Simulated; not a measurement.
# Mn2Sn2O6, a composed functional +U: a self-consistent calculation at fixed positions

Program: an electronic-structure code (development build), plane waves with its own PAW datasets. The cell is a slab in vacuum. It was generated, and needn't be a real material.

## Input

Lengths are in Å, energies in eV and positions fractional. Keys for the starting density, mixing and convergence are left out.

```yaml
crystal:
  lattice:
    - [5.340771, 0.0, 0.0]
    - [-2.667001, -4.577697, 0.0]
    - [0.0, 0.0, 21.08843925]
  atoms:
    - { symbol: Mn, position: [0.259461, 0.72635, 0.45041349], spin: 4.5 }
    - { symbol: Mn, position: [0.590123, 0.370794, 0.40306444], spin: 4.5 }
    - { symbol: Sn, position: [0.94528, 0.090867, 0.53348344] }
    - { symbol: Sn, position: [0.622516, 0.39241, 0.54887034] }
    - { symbol: O, position: [0.263933, 0.367488, 0.59543431] }
    - { symbol: O, position: [0.908277, 0.741177, 0.5944606] }
    - { symbol: O, position: [0.645997, 0.073011, 0.59693556] }
    - { symbol: O, position: [0.307702, 0.096696, 0.48494831] }
    - { symbol: O, position: [0.642195, 0.73972, 0.47895632] }
    - { symbol: O, position: [0.912469, 0.369194, 0.48200117] }
kpoints:
  mp_grid: { grid: [4, 4, 1], shift: [0.0, 0.5, 0.0] }
magnetization:
  spin_polarized: true
scf:
  occupations: { method: fermi_dirac }
hamiltonian:
  pseudopotentials: { kind: paw }
  xc: { exchange: r2scan, correlation: pbe }
  hubbard:
    projectors: all-electron-ortho-atomic
    sites: [{ species: Mn, l: d, u_eff: 5.06 }]
efield:
  axis: 3
  dipole_correction: true
basis:
  ecutwfc: 500
```

## Result

- Free energy: -23288.2205 eV per cell, -2328.8220 eV per atom (its zero depends on the PAW datasets)
- Energy extrapolated to zero smearing: -23288.1628 eV per cell
- Valence electrons: 94
- k-points at the start of the run: 8
- Spin: collinear
- Total spin moment of the cell: about -2.0 μB

Electrons near each atom are the smooth valence density's integral over a sphere (radii in Å: Mn 1.40, Sn 1.40, O 0.95). The spheres may overlap, only waves up to 11 Å⁻¹ are summed, and the values aren't ionic charges. The spin moments are the program's own, from other spheres that don't overlap.

| Atom | Electrons | Spin moment, μB |
|---|---|---|
| Mn 1 | 14.16 | 4.03 |
| Mn 2 | 13.60 | -4.48 |
| Sn 3 | 12.78 | 0.00 |
| Sn 4 | 12.68 | 0.01 |
| O 5 | 5.56 | -0.39 |
| O 6 | 5.58 | -0.40 |
| O 7 | 5.61 | -0.28 |
| O 8 | 5.78 | -0.03 |
| O 9 | 5.71 | -0.03 |
| O 10 | 5.87 | -0.02 |

Long-wave Fourier components of the smooth valence density, as its integral over the cell times exp(-iG·r), in electrons:

| h k l | d, Å | Re | Im |
|---|---|---|---|
| 0 0 1 | 21.088 | -85.4 | 2.30 |
| 0 0 2 | 10.544 | 62.8 | -3.79 |
| 0 0 3 | 7.029 | -34.1 | 3.80 |
| 0 0 4 | 5.272 | 8.25 | -2.10 |
| 1 0 0 | 4.615 | -8.80 | 9.06 |
| 1 -1 0 | 4.612 | 0.68 | -11.3 |
| 0 1 0 | 4.578 | -8.25 | -11.6 |
| 1 0 1 | 4.508 | 3.32 | -1.13 |
| 1 0 -1 | 4.508 | 10.3 | -14.0 |
| 1 -1 1 | 4.505 | -5.55 | 14.1 |
| 1 -1 -1 | 4.505 | 5.03 | 4.11 |
| 0 1 1 | 4.473 | 8.84 | 15.2 |
| 0 1 -1 | 4.473 | 4.33 | 4.49 |
| 1 0 2 | 4.228 | 5.55 | -6.71 |

This state isn't known to be the ground state.
